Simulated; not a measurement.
# Nb2N2, PBE: a self-consistent calculation at fixed positions

Program: an electronic-structure code (development build), plane waves with its own PAW datasets. The cell is strained, with displaced atoms. It was generated, and needn't be a real material.

## Input

Lengths are in Å, energies in eV and positions fractional. Keys for the starting density, mixing and convergence are left out.

```yaml
crystal:
  lattice:
    - [3.001313, -0.000538, -0.003816]
    - [-1.501123, 2.599818, 0.002575]
    - [-0.007059, 0.001424, 5.54652]
  atoms:
    - { symbol: Nb, position: [0.340726, 0.675439, 0.992234] }
    - { symbol: Nb, position: [0.667879, 0.329336, 0.498092] }
    - { symbol: "N", position: [0.31775, 0.65676, 0.378014] }
    - { symbol: "N", position: [0.69566, 0.356982, 0.883642] }
kpoints:
  mp_grid: { grid: [7, 7, 3], shift: [0.0, 0.0, 0.0] }
magnetization:
  spin_polarized: false
scf:
  occupations: { method: fermi_dirac }
  lower_state_search: "off"
hamiltonian:
  pseudopotentials: { kind: paw }
  xc: pbe
basis:
  ecutwfc: 420
```

## Result

- Free energy: -9871.6499 eV per cell, -2467.9125 eV per atom (its zero depends on the PAW datasets)
- Energy extrapolated to zero smearing: -9871.6193 eV per cell
- Valence electrons: 36
- k-points at the start of the run: 74
- Spin: not polarised

Electrons near each atom are the smooth valence density's integral over a sphere (radii in Å: Nb 1.40, N 1.02). The spheres may overlap, only waves up to 11 Å⁻¹ are summed, and the values aren't ionic charges.

| Atom | Electrons |
|---|---|
| Nb 1 | 12.89 |
| Nb 2 | 12.76 |
| N 3 | 5.53 |
| N 4 | 5.60 |

Long-wave Fourier components of the smooth valence density, as its integral over the cell times exp(-iG·r), in electrons:

| h k l | d, Å | Re | Im |
|---|---|---|---|
| 0 0 1 | 5.546 | 0.09 | 0.28 |
| 0 0 2 | 2.773 | 13.0 | 7.19 |
| 1 -1 0 | 2.600 | -9.18 | 0.08 |
| 0 1 0 | 2.599 | -8.91 | 0.25 |
| 1 0 0 | 2.599 | -8.21 | 0.25 |
| 1 -1 -1 | 2.356 | -2.81 | 5.20 |
| 1 0 -1 | 2.355 | 3.09 | -4.90 |
| 0 1 1 | 2.354 | 2.66 | 5.41 |
| 0 1 -1 | 2.353 | -2.77 | 5.76 |
| 1 -1 1 | 2.352 | 2.94 | 5.07 |
| 1 0 1 | 2.352 | -3.29 | -4.76 |
| 1 -1 -2 | 1.899 | -3.48 | 2.21 |
| 1 0 -2 | 1.898 | -3.76 | 1.91 |
| 0 1 2 | 1.897 | -3.67 | -2.58 |

This state isn't known to be the ground state.
